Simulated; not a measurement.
# Br2N2Hf2, PBE: a self-consistent calculation at fixed positions

Program: an electronic-structure code (development build), plane waves with its own PAW datasets. The cell is a slab in vacuum. It was generated, and needn't be a real material.

## Input

Lengths are in Å, energies in eV and positions fractional. Keys for the starting density, mixing and convergence are left out.

```yaml
crystal:
  lattice:
    - [4.181533, 0.0, 0.0]
    - [-0.009361, -9.567701, 0.0]
    - [0.0, 0.0, 10.765212]
  atoms:
    - { symbol: Br, position: [0.259448, 0.2549, 0.177106] }
    - { symbol: Br, position: [0.735337, 0.617151, 0.126372] }
    - { symbol: "N", position: [0.259803, 0.935517, 0.063627] }
    - { symbol: "N", position: [0.725521, 0.92934, 0.248072] }
    - { symbol: Hf, position: [0.222009, 0.974131, 0.257353] }
    - { symbol: Hf, position: [0.753645, 0.885245, 0.044689] }
kpoints:
  mp_grid: { grid: [4, 2, 1], shift: [0.0, 0.0, 0.0] }
magnetization:
  spin_polarized: false
scf:
  occupations: { method: fermi_dirac }
  lower_state_search: "off"
hamiltonian:
  pseudopotentials: { kind: paw }
  xc: pbe
basis:
  ecutwfc: 420
```

## Result

- Free energy: -37781.3134 eV per cell, -6296.8856 eV per atom (its zero depends on the PAW datasets)
- Energy extrapolated to zero smearing: -37781.3131 eV per cell
- Valence electrons: 76
- k-points at the start of the run: 6
- Spin: not polarised

Electrons near each atom are the smooth valence density's integral over a sphere (radii in Å: Br 1.40, N 1.02, Hf 1.40). The spheres may overlap, only waves up to 11 Å⁻¹ are summed, and the values aren't ionic charges.

| Atom | Electrons |
|---|---|
| Br 1 | 5.99 |
| Br 2 | 6.01 |
| N 3 | 4.87 |
| N 4 | 4.84 |
| Hf 5 | 23.99 |
| Hf 6 | 23.92 |

Long-wave Fourier components of the smooth valence density, as the integral over the cell of the density times exp(-iG·r), in electrons:

| h k l | d, Å | Re | Im |
|---|---|---|---|
| 0 0 1 | 10.765 | 35.0 | -49.5 |
| 0 1 0 | 9.568 | 46.4 | 21.9 |
| 0 1 1 | 7.151 | 25.4 | -14.3 |
| 0 1 -1 | 7.151 | 8.48 | 47.7 |
| 0 0 2 | 5.383 | -8.23 | -23.3 |
| 0 2 0 | 4.784 | 24.3 | 30.0 |
| 0 1 2 | 4.691 | -0.51 | 4.55 |
| 0 1 -2 | 4.691 | -16.7 | 17.0 |
| 0 2 1 | 4.372 | 16.7 | -1.15 |
| 0 2 -1 | 4.372 | -11.2 | 39.6 |
| 1 0 0 | 4.181 | 2.43 | 0.24 |
| 1 0 1 | 3.898 | -12.4 | 14.5 |
| 1 0 -1 | 3.898 | 11.7 | 19.3 |
| 1 -1 0 | 3.833 | 20.0 | -7.81 |

This state isn't known to be the ground state.
